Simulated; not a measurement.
# PdMn3N, r2SCANh: a self-consistent calculation at fixed positions

Program: an electronic-structure code (development build), plane waves with its own PAW datasets. The cell is strained, with displaced atoms. It was generated, and needn't be a real material.

## Input

Lengths are in Å, energies in eV and positions fractional. Keys for the starting density, mixing and convergence are left out.

```yaml
crystal:
  lattice:
    - [4.052286, 0.028329, -0.020546]
    - [0.028329, 4.070165, -0.023067]
    - [-0.020546, -0.023067, 4.018542]
  atoms:
    - { symbol: Pd, position: [0.038196, 0.039507, 0.998832], spin: 1.0 }
    - { symbol: Mn, position: [0.017671, 0.511672, 0.485332], spin: 4.5 }
    - { symbol: Mn, position: [0.510989, 0.963948, 0.503277], spin: 4.5 }
    - { symbol: Mn, position: [0.486633, 0.45817, 0.976607], spin: 4.5 }
    - { symbol: "N", position: [0.525933, 0.516712, 0.536925] }
kpoints:
  mp_grid: { grid: [3, 3, 3], shift: [0, 0, 0] }
magnetization:
  spin_polarized: true
scf:
  occupations: { method: fermi_dirac }
hamiltonian:
  pseudopotentials: { kind: paw }
  xc: r2scanh
basis:
  ecutwfc: 500
```

## Result

The hybrid ran on the mesh above. Its free energy and density were then corrected to a 5×5×5 mesh, by adding the change that an r2SCAN run showed between the two meshes.

- Free energy: -19082.0114 eV per cell, -3816.4023 eV per atom (its zero depends on the PAW datasets)
- Valence electrons: 68
- k-points at the start of the run: 14
- Spin: collinear
- Total spin moment of the cell: about 4.0 μB

Electrons near each atom are the smooth valence density's integral over a sphere (radii in Å: Pd 1.40, Mn 1.40, N 1.02). The spheres may overlap, only waves up to 11 Å⁻¹ are summed, and the values aren't ionic charges. The spin moments are the program's own, from other spheres that don't overlap.

| Atom | Electrons | Spin moment, μB |
|---|---|---|
| Pd 1 | 17.42 | 0.13 |
| Mn 2 | 14.47 | 3.57 |
| Mn 3 | 14.63 | -3.29 |
| Mn 4 | 14.77 | 3.22 |
| N 5 | 5.22 | -0.04 |

Long-wave Fourier components of the smooth valence density, as its integral over the cell times exp(-iG·r), in electrons:

| h k l | d, Å | Re | Im |
|---|---|---|---|
| 0 1 0 | 4.070 | -2.20 | -2.60 |
| 1 0 0 | 4.052 | -2.26 | -4.24 |
| 0 0 1 | 4.018 | -1.86 | 1.94 |
| 1 1 0 | 2.892 | 2.79 | -2.56 |
| 0 1 -1 | 2.876 | 4.34 | -7.73 |
| 1 0 -1 | 2.868 | 4.35 | -0.33 |
| 1 -1 0 | 2.852 | 4.73 | 1.44 |
| 0 1 1 | 2.843 | 4.98 | -9.70 |
| 1 0 1 | 2.839 | 4.09 | -6.91 |
| 1 1 -1 | 2.364 | 30.9 | -3.40 |
| 1 1 1 | 2.330 | 30.4 | 1.59 |
| 1 -1 1 | 2.326 | 31.9 | -1.57 |
| 1 -1 -1 | 2.325 | 31.4 | -6.69 |
| 0 2 0 | 2.035 | 29.8 | 2.02 |

This state isn't known to be the ground state.
